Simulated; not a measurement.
# Ba4As4Zn2, PBEsol with spin-orbit coupling: a self-consistent calculation at fixed positions

Program: an electronic-structure code (development build), plane waves with its own PAW datasets. The cell matches entry 4315625 of the Crystallography Open Database, at 0.994 times its volume per atom.

## Input

Lengths are in Å, energies in eV and positions fractional. Keys for the starting density, mixing and convergence are left out.

```yaml
crystal:
  lattice:
    - [0.0, 0.0, 6.526908]
    - [6.685066, -3.431591, 3.263454]
    - [6.685066, 3.431591, -3.263454]
  atoms:
    - { symbol: Ba, position: [0.30525, 0.05533, 0.66583] }
    - { symbol: Ba, position: [0.69475, 0.94467, 0.33417] }
    - { symbol: Ba, position: [0.19475, 0.66583, 0.05533] }
    - { symbol: Ba, position: [0.80525, 0.33417, 0.94467] }
    - { symbol: As, position: [0.2974, 0.81087, 0.40567] }
    - { symbol: As, position: [0.7026, 0.18913, 0.59433] }
    - { symbol: As, position: [0.2026, 0.40567, 0.81087] }
    - { symbol: As, position: [0.7974, 0.59433, 0.18913] }
    - { symbol: Zn, position: [0.25, 0.5, 0.5] }
    - { symbol: Zn, position: [0.75, 0.5, 0.5] }
kpoints:
  mp_grid: { grid: [4, 3, 3], shift: [0.5, 0.5, 0.5] }
magnetization:
  noncollinear: true
  spin_orbit: true
scf:
  occupations: { method: fermi_dirac }
hamiltonian:
  pseudopotentials: { kind: paw_fr }
  xc: pbesol
basis:
  ecutwfc: 420
```

## Result

- Free energy: -49293.3842 eV per cell, -4929.3384 eV per atom (its zero depends on the PAW datasets)
- Energy extrapolated to zero smearing: -49293.3809 eV per cell
- Valence electrons: 124
- k-points at the start of the run: 12
- Spin: spinor wavefunctions, with every site's spin moment under 0.01 μB

Electrons near each atom are the smooth valence density's integral over a sphere (radii in Å: Ba 1.40, As 1.40, Zn 1.40). The spheres may overlap, only waves up to 11 Å⁻¹ are summed, and the values aren't ionic charges.

| Atom | Electrons |
|---|---|
| Ba 1 | 7.37 |
| Ba 2 | 7.37 |
| Ba 3 | 7.37 |
| Ba 4 | 7.37 |
| As 5 | 14.10 |
| As 6 | 14.10 |
| As 7 | 14.10 |
| As 8 | 14.10 |
| Zn 9 | 11.36 |
| Zn 10 | 11.36 |

Long-wave Fourier components of the smooth valence density, as the integral over the cell of the density times exp(-iG·r), in electrons:

| h k l | d, Å | Re | Im |
|---|---|---|---|
| 0 1 1 | 6.685 | 28.1 | 0.00 |
| 0 0 1 | 6.106 | -27.7 | 0.00 |
| 0 1 0 | 6.106 | -27.7 | 0.00 |
| 1 0 -2 | 3.861 | -25.4 | 0.00 |
| 1 1 1 | 3.861 | -25.4 | 0.00 |
| 1 2 0 | 3.861 | 25.4 | 0.00 |
| 1 -1 -1 | 3.861 | 25.4 | 0.00 |
| 0 1 2 | 3.738 | -18.0 | 0.00 |
| 0 2 1 | 3.738 | -18.0 | 0.00 |
| 0 1 -1 | 3.432 | -31.7 | 0.00 |
| 0 2 2 | 3.342 | -37.1 | 0.00 |
| 2 1 -1 | 3.264 | 41.1 | 0.00 |
| 0 0 2 | 3.053 | 11.8 | 0.00 |
| 0 2 0 | 3.053 | 11.8 | 0.00 |

This state isn't known to be the ground state.
